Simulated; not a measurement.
# Zn2Al4O8, r2SCAN: a self-consistent calculation at fixed positions

Program: an electronic-structure code (development build), plane waves with its own PAW datasets. The cell is a slab in vacuum. It was generated, and needn't be a real material.

## Input

Lengths are in Å, energies in eV and positions fractional. Keys for the starting density, mixing and convergence are left out.

```yaml
crystal:
  lattice:
    - [5.669187, 0.0, 0.0]
    - [2.814047, -4.921577, 0.0]
    - [0.0, 0.0, 20.92499121]
  atoms:
    - { symbol: Zn, position: [0.215078, 0.227497, 0.46176541] }
    - { symbol: Zn, position: [0.887468, 0.885351, 0.40621284] }
    - { symbol: Al, position: [0.717995, 0.739451, 0.54817514] }
    - { symbol: Al, position: [0.227041, 0.750421, 0.54114794] }
    - { symbol: Al, position: [0.740651, 0.218181, 0.53432987] }
    - { symbol: Al, position: [0.57187, 0.562376, 0.43408356] }
    - { symbol: O, position: [0.462085, 0.399209, 0.49149587] }
    - { symbol: O, position: [0.635917, 0.051608, 0.58764642] }
    - { symbol: O, position: [0.392237, 0.862837, 0.48354676] }
    - { symbol: O, position: [0.907033, 0.941785, 0.4966532] }
    - { symbol: O, position: [0.873513, 0.430927, 0.48393028] }
    - { symbol: O, position: [0.033535, 0.056976, 0.59378717] }
    - { symbol: O, position: [0.6077, 0.561615, 0.57159986] }
    - { symbol: O, position: [0.99025, 0.598389, 0.5909744] }
kpoints:
  mp_grid: { grid: [4, 4, 1], shift: [0.0, 0.0, 0.0] }
magnetization:
  spin_polarized: false
scf:
  occupations: { method: fermi_dirac }
  lower_state_search: "off"
hamiltonian:
  pseudopotentials: { kind: paw }
  xc: r2scan
efield:
  axis: 3
  dipole_correction: true
  amplitude: 0.002
basis:
  ecutwfc: 500
```

## Result

- Free energy: -13359.6314 eV per cell, -954.2594 eV per atom (its zero depends on the PAW datasets)
- Energy extrapolated to zero smearing: -13359.5367 eV per cell
- Valence electrons: 84
- k-points at the start of the run: 10
- Spin: not polarised

Electrons near each atom are the smooth valence density's integral over a sphere (radii in Å: Zn 1.40, Al 1.40, O 0.95). The spheres may overlap, only waves up to 11 Å⁻¹ are summed, and the values aren't ionic charges.

| Atom | Electrons |
|---|---|
| Zn 1 | 11.95 |
| Zn 2 | 11.11 |
| Al 3 | 5.84 |
| Al 4 | 3.59 |
| Al 5 | 6.05 |
| Al 6 | 3.31 |
| O 7 | 5.94 |
| O 8 | 5.65 |
| O 9 | 5.92 |
| O 10 | 6.01 |
| O 11 | 5.91 |
| O 12 | 5.53 |
| O 13 | 6.00 |
| O 14 | 5.60 |

Long-wave Fourier components of the smooth valence density, as its integral over the cell times exp(-iG·r), in electrons:

| h k l | d, Å | Re | Im |
|---|---|---|---|
| 0 0 1 | 20.925 | -76.6 | 2.42 |
| 0 0 2 | 10.463 | 57.0 | -3.54 |
| 0 0 3 | 6.975 | -32.2 | 2.36 |
| 0 0 4 | 5.231 | 9.88 | 1.46 |
| 0 1 0 | 4.922 | 7.93 | 0.95 |
| 1 0 0 | 4.921 | 10.2 | 8.01 |
| 1 1 0 | 4.904 | -0.33 | 3.85 |
| 0 1 1 | 4.791 | -5.68 | -2.65 |
| 0 1 -1 | 4.791 | -6.90 | 3.12 |
| 1 0 1 | 4.791 | -10.1 | -8.10 |
| 1 0 -1 | 4.791 | -6.26 | -4.17 |
| 1 1 1 | 4.774 | 3.55 | -0.80 |
| 1 1 -1 | 4.774 | -2.69 | -3.50 |
| 0 1 2 | 4.454 | 1.92 | 1.70 |

This state isn't known to be the ground state.
